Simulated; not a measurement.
# CsI3Sn, Hartree-Fock: a self-consistent calculation at fixed positions

Program: an electronic-structure code (development build), plane waves with its own PAW datasets. The cell matches entry 4117957 of the Crystallography Open Database, at 0.991 times its volume per atom.

## Input

Lengths are in Å, energies in eV and positions fractional. Keys for the starting density, mixing and convergence are left out.

```yaml
crystal:
  lattice:
    - [6.185972, 0.0, 0.0]
    - [0.0, 6.185972, 0.0]
    - [0.0, 0.0, 6.185972]
  atoms:
    - { symbol: Cs, position: [0.0, 0.0, 0.0] }
    - { symbol: I, position: [0.0, 0.5, 0.5] }
    - { symbol: I, position: [0.5, 0.0, 0.5] }
    - { symbol: I, position: [0.5, 0.5, 0.0] }
    - { symbol: Sn, position: [0.5, 0.5, 0.5] }
kpoints:
  mp_grid: { grid: [2, 2, 2], shift: [0, 0, 0] }
magnetization:
  spin_polarized: false
scf:
  occupations: { method: gaussian, width: 0.0144 }
hamiltonian:
  pseudopotentials: { kind: paw }
  xc: hf
basis:
  ecutwfc: 420
```

## Result

The hybrid ran on the mesh above. Its free energy and density were then corrected to a 3×3×3 mesh, by adding the change that a PBE run showed between the two meshes.

- Free energy: -33927.1050 eV per cell, -6785.4210 eV per atom (its zero depends on the PAW datasets)
- Valence electrons: 74
- k-points at the start of the run: 4
- Spin: not polarised

Electrons near each atom are the smooth valence density's integral over a sphere (radii in Å: Cs 1.40, I 1.40, Sn 1.40). The spheres may overlap, only waves up to 11 Å⁻¹ are summed, and the values aren't ionic charges.

| Atom | Electrons |
|---|---|
| Cs 1 | 6.64 |
| I 2 | 15.14 |
| I 3 | 15.14 |
| I 4 | 15.14 |
| Sn 5 | 11.86 |

Long-wave Fourier components of the smooth valence density, as its integral over the cell times exp(-iG·r), in electrons:

| h k l | d, Å | Re | Im |
|---|---|---|---|
| 0 0 1 | 6.186 | -20.0 | 0.00 |
| 0 1 0 | 6.186 | -20.0 | 0.00 |
| 1 0 0 | 6.186 | -20.0 | 0.00 |
| 0 1 1 | 4.374 | 2.16 | 0.00 |
| 0 1 -1 | 4.374 | 2.16 | 0.00 |
| 1 0 1 | 4.374 | 2.16 | 0.00 |
| 1 0 -1 | 4.374 | 2.16 | 0.00 |
| 1 1 0 | 4.374 | 2.16 | 0.00 |
| 1 -1 0 | 4.374 | 2.16 | 0.00 |
| 1 1 1 | 3.571 | 29.6 | 0.00 |
| 1 1 -1 | 3.571 | 29.6 | 0.00 |
| 1 -1 1 | 3.571 | 29.6 | 0.00 |
| 1 -1 -1 | 3.571 | 29.6 | 0.00 |
| 0 0 2 | 3.093 | 42.6 | 0.00 |

This state isn't known to be the ground state.
